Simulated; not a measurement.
# Er2P2O8, PBE: a self-consistent calculation at fixed positions

Program: an electronic-structure code (development build), plane waves with its own PAW datasets. The cell is a known structure type with other elements put in, at an estimated volume. It was generated, and needn't be a real material.

## Input

Lengths are in Å, energies in eV and positions fractional. Keys for the starting density, mixing and convergence are left out.

```yaml
crystal:
  lattice:
    - [-3.470015, 3.470015, 3.036244]
    - [3.470015, -3.470015, 3.036244]
    - [3.470015, 3.470015, -3.036244]
  atoms:
    - { symbol: Er, position: [0.875, 0.125, 0.75] }
    - { symbol: Er, position: [0.125, 0.875, 0.25] }
    - { symbol: P, position: [0.625, 0.375, 0.25] }
    - { symbol: P, position: [0.375, 0.625, 0.75] }
    - { symbol: O, position: [0.2922, 0.2165, 0.0757] }
    - { symbol: O, position: [0.2165, 0.6408, 0.9243] }
    - { symbol: O, position: [0.6408, 0.2165, 0.4243] }
    - { symbol: O, position: [0.2165, 0.2922, 0.5757] }
    - { symbol: O, position: [0.7078, 0.7835, 0.9243] }
    - { symbol: O, position: [0.7835, 0.7078, 0.4243] }
    - { symbol: O, position: [0.3592, 0.7835, 0.5757] }
    - { symbol: O, position: [0.7835, 0.3592, 0.0757] }
kpoints:
  mp_grid: { grid: [4, 4, 4], shift: [0.5, 0.5, 0.5] }
magnetization:
  spin_polarized: false
scf:
  occupations: { method: fermi_dirac }
  lower_state_search: "off"
hamiltonian:
  pseudopotentials: { kind: paw }
  xc: pbe
basis:
  ecutwfc: 420
```

## Result

- Free energy: -30236.1867 eV per cell, -2519.6822 eV per atom (its zero depends on the PAW datasets)
- Energy extrapolated to zero smearing: -30235.5336 eV per cell
- Valence electrons: 102
- k-points at the start of the run: 11
- Spin: not polarised

Electrons near each atom are the smooth valence density's integral over a sphere (radii in Å: Er 1.40, P 1.39, O 0.95). The spheres may overlap, only waves up to 11 Å⁻¹ are summed, and the values aren't ionic charges.

| Atom | Electrons |
|---|---|
| Er 1 | 19.92 |
| Er 2 | 19.92 |
| P 3 | 9.66 |
| P 4 | 9.66 |
| O 5 | 5.90 |
| O 6 | 5.90 |
| O 7 | 5.90 |
| O 8 | 5.90 |
| O 9 | 5.90 |
| O 10 | 5.90 |
| O 11 | 5.90 |
| O 12 | 5.90 |

Long-wave Fourier components of the smooth valence density, as its integral over the cell times exp(-iG·r), in electrons:

| h k l | d, Å | Re | Im |
|---|---|---|---|
| 1 0 -1 | 4.570 | 15.8 | 0.00 |
| 0 1 0 | 4.570 | 15.8 | 0.00 |
| 0 1 -1 | 4.570 | -15.8 | 0.00 |
| 1 0 0 | 4.570 | 15.8 | 0.00 |
| 1 -1 -1 | 3.470 | 43.6 | 0.00 |
| 1 -1 1 | 3.470 | -43.6 | 0.00 |
| 0 1 1 | 2.764 | 7.90 | 0.00 |
| 0 1 -2 | 2.764 | -7.90 | 0.00 |
| 1 0 1 | 2.764 | -7.90 | 0.00 |
| 1 0 -2 | 2.764 | -7.90 | 0.00 |
| 1 -2 0 | 2.764 | -7.90 | 0.00 |
| 1 -2 1 | 2.764 | -7.90 | 0.00 |
| 2 -1 0 | 2.764 | -7.90 | 0.00 |
| 2 -1 -1 | 2.764 | 7.90 | 0.00 |

This state isn't known to be the ground state.
